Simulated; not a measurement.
# Ir4Si4, r2SCAN: a self-consistent calculation at fixed positions

Program: an electronic-structure code (development build), plane waves with its own PAW datasets. The cell is a crystal's, with a point defect. It was generated, and needn't be a real material.

## Input

Lengths are in Å, energies in eV and positions fractional. Keys for the starting density, mixing and convergence are left out.

```yaml
crystal:
  lattice:
    - [5.648189, 0.303557, -0.001089]
    - [0.175941, 3.254814, -0.059291]
    - [-0.001231, -0.115564, 6.505504]
  atoms:
    - { symbol: Ir, position: [0.506649, 0.743546, 0.208832] }
    - { symbol: Si, position: [0.999999, 0.754283, 0.299422] }
    - { symbol: Ir, position: [0.496969, 0.240026, 0.79822] }
    - { symbol: Ir, position: [0.000978, 0.250638, 0.6999] }
    - { symbol: Si, position: [0.311852, 0.256577, 0.439707] }
    - { symbol: Ir, position: [0.819149, 0.236262, 0.067555] }
    - { symbol: Si, position: [0.686218, 0.765661, 0.562153] }
    - { symbol: Si, position: [0.184692, 0.756693, 0.938948] }
kpoints:
  mp_grid: { grid: [3, 6, 3], shift: [0.0, 0.0, 0.0] }
magnetization:
  spin_polarized: false
scf:
  occupations: { method: fermi_dirac }
  lower_state_search: "off"
hamiltonian:
  pseudopotentials: { kind: paw }
  xc: r2scan
basis:
  ecutwfc: 500
```

## Result

- Free energy: -50351.9965 eV per cell, -6293.9996 eV per atom (its zero depends on the PAW datasets)
- Energy extrapolated to zero smearing: -50351.9257 eV per cell
- Valence electrons: 84
- k-points at the start of the run: 28
- Spin: not polarised

Electrons near each atom are the smooth valence density's integral over a sphere (radii in Å: Ir 1.40, Si 1.40). The spheres may overlap, only waves up to 11 Å⁻¹ are summed, and the values aren't ionic charges.

| Atom | Electrons |
|---|---|
| Ir 1 | 16.26 |
| Si 2 | 3.67 |
| Ir 3 | 16.24 |
| Ir 4 | 16.21 |
| Si 5 | 3.76 |
| Ir 6 | 16.38 |
| Si 7 | 3.79 |
| Si 8 | 3.74 |

Long-wave Fourier components of the smooth valence density, as the integral over the cell of the density times exp(-iG·r), in electrons:

| h k l | d, Å | Re | Im |
|---|---|---|---|
| 0 0 1 | 6.502 | 13.6 | 6.20 |
| 1 0 0 | 5.624 | -6.60 | 10.8 |
| 1 0 1 | 4.259 | 0.41 | 17.4 |
| 1 0 -1 | 4.248 | -9.44 | 0.53 |
| 0 0 2 | 3.251 | -18.2 | -12.0 |
| 0 1 0 | 3.239 | 1.34 | -18.8 |
| 1 1 0 | 2.947 | 7.31 | -11.7 |
| 0 1 -1 | 2.942 | -22.9 | -6.25 |
| 0 1 1 | 2.858 | 23.9 | -4.91 |
| 1 0 2 | 2.818 | 18.2 | -3.62 |
| 2 0 0 | 2.812 | 21.1 | 6.06 |
| 1 0 -2 | 2.812 | 1.85 | 13.3 |
| 1 1 -1 | 2.717 | 18.6 | 4.35 |
| 1 -1 0 | 2.685 | -6.60 | 12.4 |

This state isn't known to be the ground state.
